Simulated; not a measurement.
# Sc4As4Ni2P, PBE: a self-consistent calculation at fixed positions

Program: an electronic-structure code (development build), plane waves with its own PAW datasets. The cell is a crystal's, with a point defect. It was generated, and needn't be a real material.

## Input

Lengths are in Å, energies in eV and positions fractional. Keys for the starting density, mixing and convergence are left out.

```yaml
crystal:
  lattice:
    - [6.110191, -0.015817, -0.008437]
    - [3.071695, -6.539295, -0.0863]
    - [0.007337, -0.068014, -5.260568]
  atoms:
    - { symbol: Sc, position: [0.404698, 0.182008, 0.747104] }
    - { symbol: Sc, position: [0.595095, 0.81682, 0.25886] }
    - { symbol: Sc, position: [0.792419, 0.414433, 0.752333] }
    - { symbol: Sc, position: [0.211563, 0.579819, 0.244854] }
    - { symbol: As, position: [0.279285, 0.800602, 0.760023] }
    - { symbol: As, position: [0.720094, 0.19903, 0.24683] }
    - { symbol: As, position: [0.070807, 0.208736, 0.252983] }
    - { symbol: As, position: [0.926438, 0.790206, 0.746801] }
    - { symbol: Ni, position: [0.000689, 0.996421, 0.998347], spin: 2.0 }
    - { symbol: Ni, position: [0.000165, 0.006399, 0.497787], spin: 2.0 }
    - { symbol: P, position: [0.653539, 0.764385, 0.734829] }
kpoints:
  mp_grid: { grid: [3, 3, 4], shift: [0.5, 0.0, 0.0] }
magnetization:
  spin_polarized: true
scf:
  occupations: { method: fermi_dirac }
hamiltonian:
  pseudopotentials: { kind: paw }
  xc: pbe
total_charge: -1
basis:
  ecutwfc: 420
```

## Result

- Free energy: -40386.5756 eV per cell, -3671.5069 eV per atom (its zero depends on the PAW datasets)
- Energy extrapolated to zero smearing: -40386.4598 eV per cell
- Valence electrons: 146
- k-points at the start of the run: 19
- Spin: collinear, with every site's spin moment under 0.01 μB

Electrons near each atom are the smooth valence density's integral over a sphere (radii in Å: Sc 1.40, As 1.40, Ni 1.38, P 1.39). The spheres may overlap, only waves up to 11 Å⁻¹ are summed, and the values aren't ionic charges.

| Atom | Electrons |
|---|---|
| Sc 1 | 9.43 |
| Sc 2 | 9.54 |
| Sc 3 | 9.66 |
| Sc 4 | 9.40 |
| As 5 | 14.99 |
| As 6 | 14.77 |
| As 7 | 14.73 |
| As 8 | 15.50 |
| Ni 9 | 18.64 |
| Ni 10 | 18.77 |
| P 11 | 6.50 |

Long-wave Fourier components of the smooth valence density, as its integral over the cell times exp(-iG·r), in electrons:

| h k l | d, Å | Re | Im |
|---|---|---|---|
| 0 1 0 | 6.530 | 40.8 | 3.52 |
| 1 1 0 | 5.545 | 36.8 | -2.34 |
| 1 0 0 | 5.524 | 39.1 | 3.19 |
| 0 0 1 | 5.259 | -0.03 | 3.55 |
| 0 1 1 | 4.148 | -26.8 | 1.19 |
| 0 1 -1 | 4.046 | 25.8 | 0.70 |
| 1 1 1 | 3.841 | -1.62 | -1.59 |
| 1 0 -1 | 3.825 | -4.00 | 0.39 |
| 1 0 1 | 3.793 | 4.29 | -2.50 |
| 1 1 -1 | 3.791 | 5.16 | 3.66 |
| 1 2 0 | 3.554 | 16.1 | -3.33 |
| 1 -1 0 | 3.537 | 16.2 | 2.08 |
| 0 2 0 | 3.265 | -11.3 | -0.15 |
| 2 1 0 | 3.055 | 29.5 | -1.62 |

This state isn't known to be the ground state.
